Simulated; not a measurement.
# RbCl3V, PBE +U with spin-orbit coupling: a self-consistent calculation at fixed positions

Program: an electronic-structure code (development build), plane waves with its own PAW datasets. The cell is a known structure type with other elements put in, at an estimated volume. It was generated, and needn't be a real material.

## Input

Lengths are in Å, energies in eV and positions fractional. Keys for the starting density, mixing and convergence are left out.

```yaml
crystal:
  lattice:
    - [4.824659, 0.0, 0.0]
    - [0.0, 4.824659, 0.0]
    - [0.0, 0.0, 4.824659]
  atoms:
    - { symbol: Rb, position: [0.0, 0.0, 0.0] }
    - { symbol: Cl, position: [0.5, 0.5, 0.0] }
    - { symbol: Cl, position: [0.0, 0.5, 0.5] }
    - { symbol: Cl, position: [0.5, 0.0, 0.5] }
    - { symbol: V, position: [0.5, 0.5, 0.5] }
kpoints:
  mp_grid: { grid: [4, 4, 4], shift: [0.0, 0.0, 0.0] }
magnetization:
  noncollinear: true
  spin_orbit: true
scf:
  occupations: { method: methfessel_paxton, width: 0.0982 }
hamiltonian:
  pseudopotentials: { kind: paw_fr }
  xc: pbe
  hubbard:
    projectors: all-electron-ortho-atomic
    sites: [{ species: V, l: d, u_eff: 4.09 }]
basis:
  ecutwfc: 420
```

## Result

- Free energy: -9421.8679 eV per cell, -1884.3736 eV per atom (its zero depends on the PAW datasets)
- Energy extrapolated to zero smearing: -9421.8669 eV per cell
- Valence electrons: 43
- k-points at the start of the run: 36 (the crystal's symmetry wasn't imposed)
- Spin: spinor wavefunctions, with every site's spin moment under 0.01 μB

Electrons near each atom are the smooth valence density's integral over a sphere (radii in Å: Rb 1.40, Cl 1.28, V 1.40). The spheres may overlap, only waves up to 11 Å⁻¹ are summed, and the values aren't ionic charges.

| Atom | Electrons |
|---|---|
| Rb 1 | 7.46 |
| Cl 2 | 6.34 |
| Cl 3 | 6.33 |
| Cl 4 | 6.33 |
| V 5 | 12.11 |

Eigenvalues of the Hubbard occupation matrices (spin and orbital together):

- V 5 3d: 0.06 0.06 0.14 0.14 0.14 0.14 0.54 0.54 0.98 0.98

Long-wave Fourier components of the smooth valence density, as its integral over the cell times exp(-iG·r), in electrons:

| h k l | d, Å | Re | Im |
|---|---|---|---|
| 0 0 1 | 4.825 | -9.60 | 0.00 |
| 0 1 0 | 4.825 | -9.62 | 0.00 |
| 1 0 0 | 4.825 | -9.62 | 0.00 |
| 0 1 1 | 3.412 | 9.66 | 0.00 |
| 0 1 -1 | 3.412 | 9.66 | 0.00 |
| 1 0 1 | 3.412 | 9.66 | 0.00 |
| 1 0 -1 | 3.412 | 9.66 | 0.00 |
| 1 1 0 | 3.412 | 9.66 | 0.00 |
| 1 -1 0 | 3.412 | 9.66 | 0.00 |
| 1 1 1 | 2.785 | 5.33 | 0.00 |
| 1 1 -1 | 2.785 | 5.33 | 0.00 |
| 1 -1 1 | 2.785 | 5.33 | 0.00 |
| 1 -1 -1 | 2.785 | 5.33 | 0.00 |
| 0 0 2 | 2.412 | 17.1 | 0.00 |

A later search on this cell and these settings reached a state 527 meV per atom lower, so the state above isn't the ground state.
